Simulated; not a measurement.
# Sc2Te2, PBEsol with spin-orbit coupling: a self-consistent calculation at fixed positions

Program: an electronic-structure code (development build), plane waves with its own PAW datasets. The cell is strained, with displaced atoms. It was generated, and needn't be a real material.

## Input

Lengths are in Å, energies in eV and positions fractional. Keys for the starting density, mixing and convergence are left out.

```yaml
crystal:
  lattice:
    - [4.170697, -0.027714, -0.028832]
    - [-2.109349, 3.622477, -0.052215]
    - [-0.047109, -0.125712, 6.923468]
  atoms:
    - { symbol: Sc, position: [0.08567, 0.031769, 0.983782] }
    - { symbol: Sc, position: [0.985091, 0.957976, 0.496469] }
    - { symbol: Te, position: [0.360978, 0.674075, 0.216386] }
    - { symbol: Te, position: [0.633688, 0.291173, 0.756013] }
kpoints:
  mp_grid: { grid: [5, 5, 3], shift: [0.5, 0.0, 0.5] }
magnetization:
  noncollinear: true
  spin_orbit: true
scf:
  occupations: { method: fermi_dirac }
hamiltonian:
  pseudopotentials: { kind: paw_fr }
  xc: pbesol
basis:
  ecutwfc: 420
```

## Result

- Free energy: -18035.3890 eV per cell, -4508.8472 eV per atom (its zero depends on the PAW datasets)
- Energy extrapolated to zero smearing: -18035.3353 eV per cell
- Valence electrons: 54
- k-points at the start of the run: 38
- Spin: spinor wavefunctions, with every site's spin moment under 0.01 μB

Electrons near each atom are the smooth valence density's integral over a sphere (radii in Å: Sc 1.40, Te 1.40). The spheres may overlap, only waves up to 11 Å⁻¹ are summed, and the values aren't ionic charges.

| Atom | Electrons |
|---|---|
| Sc 1 | 9.70 |
| Sc 2 | 9.46 |
| Te 3 | 14.26 |
| Te 4 | 14.31 |

Long-wave Fourier components of the smooth valence density, as its integral over the cell times exp(-iG·r), in electrons:

| h k l | d, Å | Re | Im |
|---|---|---|---|
| 0 0 1 | 6.920 | 3.50 | 1.08 |
| 1 -1 0 | 3.632 | 3.89 | -2.75 |
| 0 1 0 | 3.607 | 6.40 | -0.42 |
| 1 0 0 | 3.589 | -0.77 | -3.33 |
| 0 0 2 | 3.460 | -6.36 | -1.82 |
| 0 1 -1 | 3.248 | -19.6 | -4.12 |
| 1 0 -1 | 3.226 | 12.0 | -5.48 |
| 1 -1 1 | 3.224 | 16.3 | -0.67 |
| 1 -1 -1 | 3.208 | -18.8 | 1.69 |
| 0 1 1 | 3.151 | 17.2 | 0.85 |
| 1 0 1 | 3.147 | -16.7 | -5.26 |
| 0 1 -2 | 2.544 | 12.1 | -1.10 |
| 1 0 -2 | 2.530 | 22.2 | -5.35 |
| 1 -1 2 | 2.513 | 21.1 | -0.53 |

This state isn't known to be the ground state.
